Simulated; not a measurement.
# FTiGe2Tb2, a composed functional: a self-consistent calculation at fixed positions

Program: an electronic-structure code (development build), plane waves with its own PAW datasets. The cell is a crystal's, with a point defect. It was generated, and needn't be a real material.

## Input

Lengths are in Å, energies in eV and positions fractional. Keys for the starting density, mixing and convergence are left out.

```yaml
crystal:
  lattice:
    - [4.088838, -0.005149, 0.025025]
    - [-0.005149, 3.9643, 0.044347]
    - [0.047305, 0.08383, 7.547174]
  atoms:
    - { symbol: F, position: [0.774308, 0.223114, 0.020375] }
    - { symbol: Ti, position: [0.222857, 0.741233, 0.000297] }
    - { symbol: Ge, position: [0.214625, 0.264541, 0.2592] }
    - { symbol: Ge, position: [0.730632, 0.709741, 0.728376] }
    - { symbol: Tb, position: [0.253548, 0.257795, 0.643749] }
    - { symbol: Tb, position: [0.72299, 0.761055, 0.336581] }
kpoints:
  mp_grid: { grid: [5, 5, 3], shift: [0.5, 0.0, 0.5] }
magnetization:
  spin_polarized: false
scf:
  occupations: { method: fermi_dirac, width: 0.1173 }
  lower_state_search: "off"
hamiltonian:
  pseudopotentials: { kind: paw }
  xc:
    exchange: { pbe: { weight: 1.0, kappa: 1.273, mu: 0.1036 } }
    correlation: pbesol
basis:
  ecutwfc: 420
```

## Result

- Free energy: -31374.1935 eV per cell, -5229.0322 eV per atom (its zero depends on the PAW datasets)
- Energy extrapolated to zero smearing: -31373.1706 eV per cell
- Valence electrons: 85
- k-points at the start of the run: 38
- Spin: not polarised

Electrons near each atom are the smooth valence density's integral over a sphere (radii in Å: F 0.96, Ti 1.40, Ge 1.40, Tb 1.40). The spheres may overlap, only waves up to 11 Å⁻¹ are summed, and the values aren't ionic charges.

| Atom | Electrons |
|---|---|
| F 1 | 6.56 |
| Ti 2 | 10.55 |
| Ge 3 | 13.07 |
| Ge 4 | 13.01 |
| Tb 5 | 16.94 |
| Tb 6 | 16.90 |

Long-wave Fourier components of the smooth valence density, as its integral over the cell times exp(-iG·r), in electrons:

| h k l | d, Å | Re | Im |
|---|---|---|---|
| 0 0 1 | 7.545 | -4.63 | -2.19 |
| 1 0 0 | 4.089 | 0.83 | -2.67 |
| 0 1 0 | 3.964 | -3.03 | 2.35 |
| 0 0 2 | 3.773 | -16.7 | -4.38 |
| 1 0 1 | 3.614 | 4.83 | -3.87 |
| 1 0 -1 | 3.576 | 2.49 | 0.36 |
| 0 1 1 | 3.542 | 0.74 | -0.12 |
| 0 1 -1 | 3.477 | 1.05 | 5.95 |
| 1 -1 0 | 2.850 | 28.2 | 5.46 |
| 1 1 0 | 2.842 | -28.0 | -3.29 |
| 1 0 2 | 2.790 | -13.7 | -4.98 |
| 0 1 2 | 2.764 | -14.7 | 1.17 |
| 1 0 -2 | 2.756 | 17.3 | -2.82 |
| 0 1 -2 | 2.703 | 21.0 | -1.89 |

This state isn't known to be the ground state.
